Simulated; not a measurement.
# Au6In5La6, a composed functional: a self-consistent calculation at fixed positions

Program: an electronic-structure code (development build), plane waves with its own PAW datasets. The cell is a crystal's, with a point defect. It was generated, and needn't be a real material.

## Input

Lengths are in Å, energies in eV and positions fractional. Keys for the starting density, mixing and convergence are left out.

```yaml
crystal:
  lattice:
    - [7.759194, -0.083985, 0.0128]
    - [-3.95233, 6.690173, -0.05705]
    - [0.014296, -0.065321, 8.68462]
  atoms:
    - { symbol: Au, position: [0.010297, 0.029974, 0.254131] }
    - { symbol: Au, position: [0.997448, 0.985205, 0.693203] }
    - { symbol: In, position: [0.256591, 0.002698, 0.023286] }
    - { symbol: In, position: [0.210261, 0.932546, 0.48834] }
    - { symbol: In, position: [0.79012, 0.761407, 0.989097] }
    - { symbol: In, position: [0.707353, 0.729083, 0.502418] }
    - { symbol: In, position: [0.019407, 0.23927, 0.955798] }
    - { symbol: Au, position: [0.359081, 0.652828, 0.98393] }
    - { symbol: Au, position: [0.286121, 0.620039, 0.516025] }
    - { symbol: Au, position: [0.693498, 0.347001, 0.023258] }
    - { symbol: Au, position: [0.695215, 0.373396, 0.520736] }
    - { symbol: La, position: [0.58766, 0.01479, 0.255196] }
    - { symbol: La, position: [0.585163, 0.999393, 0.764803] }
    - { symbol: La, position: [0.423988, 0.439643, 0.299171] }
    - { symbol: La, position: [0.420015, 0.424622, 0.723764] }
    - { symbol: La, position: [0.04209, 0.623259, 0.246322] }
    - { symbol: La, position: [0.041662, 0.645998, 0.748213] }
kpoints:
  mp_grid: { grid: [3, 3, 2], shift: [0.0, 0.0, 0.5] }
magnetization:
  spin_polarized: false
scf:
  occupations: { method: gaussian, width: 0.0463 }
  lower_state_search: "off"
hamiltonian:
  pseudopotentials: { kind: paw }
  xc: { exchange: r2scan, correlation: pbe }
basis:
  ecutwfc: 500
```

## Result

- Free energy: -144619.6630 eV per cell, -8507.0390 eV per atom (its zero depends on the PAW datasets)
- Energy extrapolated to zero smearing: -144619.6576 eV per cell
- Valence electrons: 245
- k-points at the start of the run: 9
- Spin: not polarised

Electrons near each atom are the smooth valence density's integral over a sphere (radii in Å: Au 1.40, In 1.40, La 1.40). The spheres may overlap, only waves up to 11 Å⁻¹ are summed, and the values aren't ionic charges.

| Atom | Electrons |
|---|---|
| Au 1 | 17.86 |
| Au 2 | 18.00 |
| In 3 | 11.51 |
| In 4 | 11.71 |
| In 5 | 11.47 |
| In 6 | 11.73 |
| In 7 | 11.45 |
| Au 8 | 17.93 |
| Au 9 | 18.09 |
| Au 10 | 17.88 |
| Au 11 | 17.95 |
| La 12 | 8.16 |
| La 13 | 8.17 |
| La 14 | 8.27 |
| La 15 | 8.27 |
| La 16 | 8.24 |
| La 17 | 8.31 |

Long-wave Fourier components of the smooth valence density, as its integral over the cell times exp(-iG·r), in electrons:

| h k l | d, Å | Re | Im |
|---|---|---|---|
| 0 0 1 | 8.684 | 0.93 | 4.16 |
| 1 -1 0 | 6.764 | 13.8 | -9.54 |
| 0 1 0 | 6.646 | 1.78 | 18.7 |
| 1 0 0 | 6.638 | 8.05 | -4.11 |
| 1 -1 1 | 5.363 | -9.24 | 10.9 |
| 0 1 -1 | 5.317 | 11.6 | -8.88 |
| 1 -1 -1 | 5.310 | -1.03 | 8.78 |
| 1 0 -1 | 5.286 | 3.19 | 3.01 |
| 1 0 1 | 5.261 | 1.93 | 3.98 |
| 0 1 1 | 5.240 | 0.18 | -17.4 |
| 0 0 2 | 4.342 | 41.9 | -9.56 |
| 1 -2 0 | 3.884 | 47.4 | -14.9 |
| 2 -1 0 | 3.879 | 52.3 | -0.33 |
| 1 1 0 | 3.812 | 59.6 | -5.58 |

This state isn't known to be the ground state.
